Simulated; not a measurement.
# In2Sb4S8Br2, a composed functional: a self-consistent calculation at fixed positions

Program: an electronic-structure code (development build), plane waves with its own PAW datasets. The cell is a crystal's, with a point defect. It was generated, and needn't be a real material.

## Input

Lengths are in Å, energies in eV and positions fractional. Keys for the starting density, mixing and convergence are left out.

```yaml
crystal:
  lattice:
    - [0.028938, 3.905723, -0.040482]
    - [10.327655, -1.877365, -0.12663]
    - [-4.360682, 2.026464, -10.28089]
  atoms:
    - { symbol: In, position: [0.335207, 0.109074, 0.435746] }
    - { symbol: In, position: [0.648226, 0.892253, 0.573433] }
    - { symbol: Sb, position: [0.05003, 0.322504, 0.22293] }
    - { symbol: Sb, position: [0.960343, 0.691843, 0.784927] }
    - { symbol: Sb, position: [0.70055, 0.315165, 0.910697] }
    - { symbol: Sb, position: [0.302136, 0.681605, 0.088545] }
    - { symbol: S, position: [0.234284, 0.078462, 0.651434] }
    - { symbol: S, position: [0.786539, 0.925175, 0.347936] }
    - { symbol: Br, position: [0.324747, 0.503667, 0.873235] }
    - { symbol: S, position: [0.661092, 0.500691, 0.136445] }
    - { symbol: S, position: [0.088075, 0.17401, 0.969706] }
    - { symbol: S, position: [0.910656, 0.815651, 0.023235] }
    - { symbol: S, position: [0.47478, 0.147252, 0.210402] }
    - { symbol: S, position: [0.55928, 0.863038, 0.79248] }
    - { symbol: Br, position: [0.916917, 0.32914, 0.535729] }
    - { symbol: S, position: [0.106048, 0.679091, 0.470961] }
kpoints:
  mp_grid: { grid: [5, 2, 2], shift: [0.0, 0.5, 0.5] }
magnetization:
  spin_polarized: false
scf:
  occupations: { method: fermi_dirac, width: 0.0256 }
  lower_state_search: "off"
hamiltonian:
  pseudopotentials: { kind: paw }
  xc: { exchange: r2scan, correlation: pbesol }
basis:
  ecutwfc: 500
```

## Result

- Free energy: -50147.4567 eV per cell, -3134.2160 eV per atom (its zero depends on the PAW datasets)
- Energy extrapolated to zero smearing: -50147.4561 eV per cell
- Valence electrons: 148
- k-points at the start of the run: 10
- Spin: not polarised

Electrons near each atom are the smooth valence density's integral over a sphere (radii in Å: In 1.40, Sb 1.40, S 1.32, Br 1.40). The spheres may overlap, only waves up to 11 Å⁻¹ are summed, and the values aren't ionic charges.

| Atom | Electrons |
|---|---|
| In 1 | 11.27 |
| In 2 | 11.28 |
| Sb 3 | 12.78 |
| Sb 4 | 12.90 |
| Sb 5 | 12.89 |
| Sb 6 | 12.92 |
| S 7 | 5.35 |
| S 8 | 5.30 |
| Br 9 | 6.31 |
| S 10 | 5.30 |
| S 11 | 5.23 |
| S 12 | 5.34 |
| S 13 | 5.26 |
| S 14 | 5.29 |
| Br 15 | 6.10 |
| S 16 | 5.12 |

Long-wave Fourier components of the smooth valence density, as its integral over the cell times exp(-iG·r), in electrons:

| h k l | d, Å | Re | Im |
|---|---|---|---|
| 0 0 1 | 10.320 | 10.6 | 1.51 |
| 0 1 0 | 9.569 | 0.55 | -0.20 |
| 0 1 -1 | 8.899 | -12.3 | 0.14 |
| 0 1 1 | 5.977 | -44.0 | 2.94 |
| 0 1 -2 | 5.495 | -5.21 | 0.06 |
| 0 0 2 | 5.160 | 7.84 | 0.82 |
| 0 2 -1 | 5.150 | -14.0 | 0.02 |
| 0 2 0 | 4.785 | -25.6 | 1.09 |
| 0 2 -2 | 4.449 | -0.50 | -1.40 |
| 0 1 2 | 3.958 | 18.8 | -0.29 |
| 0 2 1 | 3.823 | -18.2 | -1.93 |
| 1 0 0 | 3.816 | 6.69 | -1.06 |
| 1 -1 1 | 3.812 | 9.04 | -0.42 |
| 1 0 1 | 3.740 | -11.5 | 0.81 |

This state isn't known to be the ground state.
